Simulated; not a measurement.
# Si4Rh4Tb4, a composed functional: a self-consistent calculation at fixed positions

Program: an electronic-structure code (development build), plane waves with its own PAW datasets. The cell is a known structure type with other elements put in, at an estimated volume. It was generated, and needn't be a real material.

## Input

Lengths are in Å, energies in eV and positions fractional. Keys for the starting density, mixing and convergence are left out.

```yaml
crystal:
  lattice:
    - [6.908618, 0.0, 0.0]
    - [0.0, 4.289331, 0.0]
    - [0.0, 0.0, 7.475743]
  atoms:
    - { symbol: Si, position: [0.8368, 0.25, 0.5688] }
    - { symbol: Si, position: [0.6632, 0.75, 0.0688] }
    - { symbol: Si, position: [0.3368, 0.25, 0.9312] }
    - { symbol: Si, position: [0.1632, 0.75, 0.4312] }
    - { symbol: Rh, position: [0.219, 0.25, 0.6166] }
    - { symbol: Rh, position: [0.281, 0.75, 0.1166] }
    - { symbol: Rh, position: [0.719, 0.25, 0.8834] }
    - { symbol: Rh, position: [0.781, 0.75, 0.3834] }
    - { symbol: Tb, position: [0.0, 0.25, 0.1913] }
    - { symbol: Tb, position: [0.5, 0.75, 0.6913] }
    - { symbol: Tb, position: [0.5, 0.25, 0.3087] }
    - { symbol: Tb, position: [0.0, 0.75, 0.8087] }
kpoints:
  mp_grid: { grid: [3, 4, 3], shift: [0.5, 0.0, 0.0] }
magnetization:
  spin_polarized: false
scf:
  occupations: { method: fermi_dirac, width: 0.112 }
  lower_state_search: "off"
hamiltonian:
  pseudopotentials: { kind: paw }
  xc: { exchange: { pbe: 0.58, rpbe: 0.42 }, correlation: pbe }
basis:
  ecutwfc: 420
```

## Result

- Free energy: -67956.9550 eV per cell, -5663.0796 eV per atom (its zero depends on the PAW datasets)
- Energy extrapolated to zero smearing: -67955.1287 eV per cell
- Valence electrons: 160
- k-points at the start of the run: 12
- Spin: not polarised

Electrons near each atom are the smooth valence density's integral over a sphere (radii in Å: Si 1.40, Rh 1.40, Tb 1.40). The spheres may overlap, only waves up to 11 Å⁻¹ are summed, and the values aren't ionic charges.

| Atom | Electrons |
|---|---|
| Si 1 | 3.42 |
| Si 2 | 3.42 |
| Si 3 | 3.42 |
| Si 4 | 3.42 |
| Rh 5 | 16.40 |
| Rh 6 | 16.40 |
| Rh 7 | 16.40 |
| Rh 8 | 16.40 |
| Tb 9 | 16.97 |
| Tb 10 | 16.97 |
| Tb 11 | 16.97 |
| Tb 12 | 16.97 |

Long-wave Fourier components of the smooth valence density, as its integral over the cell times exp(-iG·r), in electrons:

| h k l | d, Å | Re | Im |
|---|---|---|---|
| 1 0 1 | 5.074 | 9.27 | 0.00 |
| 1 0 -1 | 5.074 | 9.27 | 0.00 |
| 0 0 2 | 3.738 | -30.3 | 0.00 |
| 0 1 1 | 3.720 | -13.8 | 0.00 |
| 0 1 -1 | 3.720 | 13.8 | 0.00 |
| 2 0 0 | 3.454 | 4.22 | 0.00 |
| 1 0 2 | 3.288 | -41.5 | 0.00 |
| 1 0 -2 | 3.288 | 41.5 | 0.00 |
| 1 1 1 | 3.276 | 29.4 | 0.00 |
| 1 1 -1 | 3.276 | 29.4 | 0.00 |
| 1 -1 1 | 3.276 | -29.4 | 0.00 |
| 1 -1 -1 | 3.276 | -29.4 | 0.00 |
| 2 0 1 | 3.136 | 9.48 | 0.00 |
| 2 0 -1 | 3.136 | -9.48 | 0.00 |

This state isn't known to be the ground state.
